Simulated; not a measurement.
# In10Ti4, r2SCAN: a self-consistent calculation at fixed positions

Program: an electronic-structure code (development build), plane waves with its own PAW datasets. The cell is strained, with displaced atoms. It was generated, and needn't be a real material.

## Input

Lengths are in Å, energies in eV and positions fractional. Keys for the starting density, mixing and convergence are left out.

```yaml
crystal:
  lattice:
    - [10.539973, 0.005288, 0.016427]
    - [0.005288, 9.982949, -0.195801]
    - [0.004923, -0.058675, 3.107603]
  atoms:
    - { symbol: In, position: [0.977696, 0.504137, 0.923602] }
    - { symbol: In, position: [0.489753, 0.032072, 0.957295] }
    - { symbol: Ti, position: [0.194167, 0.72605, 0.452969] }
    - { symbol: Ti, position: [0.319889, 0.196306, 0.505429] }
    - { symbol: Ti, position: [0.809912, 0.307053, 0.511716] }
    - { symbol: Ti, position: [0.685909, 0.799912, 0.50525] }
    - { symbol: In, position: [0.014569, 0.212377, 0.105938] }
    - { symbol: In, position: [0.767721, 0.077071, 0.902366] }
    - { symbol: In, position: [0.928008, 0.7761, 0.057285] }
    - { symbol: In, position: [0.194186, 0.931231, 0.900443] }
    - { symbol: In, position: [0.572088, 0.299575, 0.078419] }
    - { symbol: In, position: [0.289861, 0.430378, 0.996813] }
    - { symbol: In, position: [0.418621, 0.682712, 0.044296] }
    - { symbol: In, position: [0.753016, 0.585286, 0.059882] }
kpoints:
  mp_grid: { grid: [2, 2, 6], shift: [0.5, 0.5, 0.0] }
magnetization:
  spin_polarized: false
scf:
  occupations: { method: fermi_dirac }
  lower_state_search: "off"
hamiltonian:
  pseudopotentials: { kind: paw }
  xc: r2scan
basis:
  ecutwfc: 500
```

## Result

- Free energy: -66134.0995 eV per cell, -4723.8642 eV per atom (its zero depends on the PAW datasets)
- Energy extrapolated to zero smearing: -66133.9377 eV per cell
- Valence electrons: 178
- k-points at the start of the run: 12
- Spin: not polarised

Electrons near each atom are the smooth valence density's integral over a sphere (radii in Å: In 1.40, Ti 1.40). The spheres may overlap, only waves up to 11 Å⁻¹ are summed, and the values aren't ionic charges.

| Atom | Electrons |
|---|---|
| In 1 | 11.64 |
| In 2 | 11.53 |
| Ti 3 | 10.85 |
| Ti 4 | 10.65 |
| Ti 5 | 10.86 |
| Ti 6 | 10.66 |
| In 7 | 11.50 |
| In 8 | 11.57 |
| In 9 | 11.59 |
| In 10 | 11.63 |
| In 11 | 11.52 |
| In 12 | 11.52 |
| In 13 | 11.49 |
| In 14 | 11.77 |

Long-wave Fourier components of the smooth valence density, as its integral over the cell times exp(-iG·r), in electrons:

| h k l | d, Å | Re | Im |
|---|---|---|---|
| 1 0 0 | 10.540 | 3.00 | 5.68 |
| 0 1 0 | 9.977 | -2.24 | -1.28 |
| 1 1 0 | 7.250 | -4.86 | 2.35 |
| 1 -1 0 | 7.242 | -12.5 | -7.72 |
| 2 0 0 | 5.270 | -16.8 | 13.3 |
| 0 2 0 | 4.989 | -22.5 | -6.30 |
| 2 1 0 | 4.662 | 6.21 | -19.1 |
| 2 -1 0 | 4.658 | -6.49 | -3.78 |
| 1 2 0 | 4.511 | 2.81 | 1.13 |
| 1 -2 0 | 4.507 | -6.46 | -7.60 |
| 2 2 0 | 3.625 | 9.81 | -4.88 |
| 2 -2 0 | 3.621 | -15.0 | 4.66 |
| 3 0 0 | 3.513 | 3.54 | 1.28 |
| 0 3 0 | 3.326 | 2.57 | -6.39 |

This state isn't known to be the ground state.
